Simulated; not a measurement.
# Tl, r2SCAN: a self-consistent calculation at fixed positions

Program: an electronic-structure code (development build), plane waves with its own PAW datasets. The system is an isolated atom, molecule or cluster in a periodic box.

## Input

Lengths are in Å, energies in eV and positions fractional. Keys for the starting density, mixing and convergence are left out.

```yaml
crystal:
  lattice:
    - [8.779768, 0.0, 0.0]
    - [0.0, 9.207673, 0.0]
    - [0.0, 0.0, 9.224317]
  atoms:
    - { symbol: Tl, position: [0.5, 0.5, 0.5], spin: 1.0 }
kpoints:
  mp_grid: { grid: [1, 1, 1], shift: [0.0, 0.0, 0.0] }
magnetization:
  spin_polarized: true
scf:
  occupations: { method: gaussian, width: 0.0707 }
hamiltonian:
  pseudopotentials: { kind: paw }
  xc: r2scan
basis:
  ecutwfc: 500
```

## Result

- Free energy: -11456.4858 eV per cell, -11456.4858 eV per atom (its zero depends on the PAW datasets)
- Energy extrapolated to zero smearing: -11456.4858 eV per cell
- Valence electrons: 13
- k-points at the start of the run: 1 (the crystal's symmetry wasn't imposed)
- Spin: collinear
- Total spin moment of the cell: about 1.0 μB

Electrons near each atom are the smooth valence density's integral over a sphere (radii in Å: Tl 1.40). The spheres may overlap, only waves up to 11 Å⁻¹ are summed, and the values aren't ionic charges. The spin moments are the program's own, from other spheres that don't overlap.

| Atom | Electrons | Spin moment, μB |
|---|---|---|
| Tl 1 | 11.15 | 0.98 |

Long-wave Fourier components of the smooth valence density, as its integral over the cell times exp(-iG·r), in electrons:

| h k l | d, Å | Re | Im |
|---|---|---|---|
| 0 0 1 | 9.224 | -11.9 | 0.00 |
| 0 1 0 | 9.208 | -11.9 | 0.00 |
| 1 0 0 | 8.780 | -11.9 | 0.00 |
| 0 1 1 | 6.517 | 10.8 | 0.00 |
| 0 1 -1 | 6.517 | 11.3 | 0.00 |
| 1 0 1 | 6.360 | 10.9 | 0.00 |
| 1 0 -1 | 6.360 | 11.2 | 0.00 |
| 1 1 0 | 6.354 | 10.9 | 0.00 |
| 1 -1 0 | 6.354 | 11.2 | 0.00 |
| 1 1 1 | 5.233 | -9.86 | 0.00 |
| 1 1 -1 | 5.233 | -10.4 | 0.00 |
| 1 -1 1 | 5.233 | -10.4 | 0.00 |
| 1 -1 -1 | 5.233 | -10.3 | 0.00 |
| 0 0 2 | 4.612 | 9.56 | 0.00 |

This state isn't known to be the ground state.
